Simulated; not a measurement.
# O8AuSe2, a composed functional: a self-consistent calculation at fixed positions

Program: an electronic-structure code (development build), plane waves with its own PAW datasets. The cell is a crystal's, with a point defect. It was generated, and needn't be a real material.

## Input

Lengths are in Å, energies in eV and positions fractional. Keys for the starting density, mixing and convergence are left out.

```yaml
crystal:
  lattice:
    - [-0.035868, 5.09004, 0.047423]
    - [5.5416, -2.582033, -0.027287]
    - [3.376829, -0.082655, -6.724078]
  atoms:
    - { symbol: O, position: [0.681742, 0.366321, 0.078582] }
    - { symbol: O, position: [0.321854, 0.633687, 0.939172] }
    - { symbol: Au, position: [0.969647, 0.984641, 0.01286] }
    - { symbol: O, position: [0.392828, 0.248647, 0.803892] }
    - { symbol: O, position: [0.148156, 0.772139, 0.205168] }
    - { symbol: O, position: [0.659408, 0.766584, 0.216449] }
    - { symbol: O, position: [0.846078, 0.225274, 0.783646] }
    - { symbol: Se, position: [0.68819, 0.408073, 0.850191] }
    - { symbol: Se, position: [0.30023, 0.607851, 0.18047] }
    - { symbol: O, position: [0.85668, 0.707747, 0.671053] }
    - { symbol: O, position: [0.146344, 0.279666, 0.323391] }
kpoints:
  mp_grid: { grid: [4, 4, 3], shift: [0.5, 0.5, 0.5] }
magnetization:
  spin_polarized: false
scf:
  occupations: { method: methfessel_paxton, width: 0.0195 }
  lower_state_search: "off"
hamiltonian:
  pseudopotentials: { kind: paw }
  xc: { exchange: { slater: 0.11, b88: 0.89 }, correlation: pbe }
total_charge: -1
basis:
  ecutwfc: 420
```

## Result

- Free energy: -28583.2446 eV per cell, -2598.4768 eV per atom (its zero depends on the PAW datasets)
- Energy extrapolated to zero smearing: -28583.2446 eV per cell
- Valence electrons: 100
- k-points at the start of the run: 24
- Spin: not polarised

Electrons near each atom are the smooth valence density's integral over a sphere (radii in Å: O 0.95, Au 1.40, Se 1.40). The spheres may overlap, only waves up to 11 Å⁻¹ are summed, and the values aren't ionic charges.

| Atom | Electrons |
|---|---|
| O 1 | 5.75 |
| O 2 | 5.61 |
| Au 3 | 18.32 |
| O 4 | 5.97 |
| O 5 | 5.94 |
| O 6 | 5.86 |
| O 7 | 5.61 |
| Se 8 | 18.55 |
| Se 9 | 17.95 |
| O 10 | 5.77 |
| O 11 | 5.70 |

Long-wave Fourier components of the smooth valence density, as its integral over the cell times exp(-iG·r), in electrons:

| h k l | d, Å | Re | Im |
|---|---|---|---|
| 0 0 1 | 6.721 | 42.2 | -3.40 |
| 0 1 1 | 5.262 | 21.0 | -0.72 |
| 0 1 0 | 4.934 | -13.5 | 2.39 |
| 1 -1 0 | 4.531 | 10.2 | -0.42 |
| 1 0 0 | 4.516 | 6.94 | 3.74 |
| 1 -1 -1 | 4.217 | -19.3 | -0.97 |
| 1 0 1 | 4.127 | -21.6 | 1.29 |
| 0 1 2 | 3.641 | 40.8 | -4.63 |
| 1 0 -1 | 3.457 | 23.6 | 5.61 |
| 1 -1 1 | 3.421 | 25.2 | -1.42 |
| 0 0 2 | 3.361 | -13.9 | -0.43 |
| 0 1 -1 | 3.328 | -19.2 | 1.38 |
| 1 -1 -2 | 3.042 | 3.20 | -1.52 |
| 1 -2 -1 | 3.002 | 37.7 | 5.85 |

This state isn't known to be the ground state.
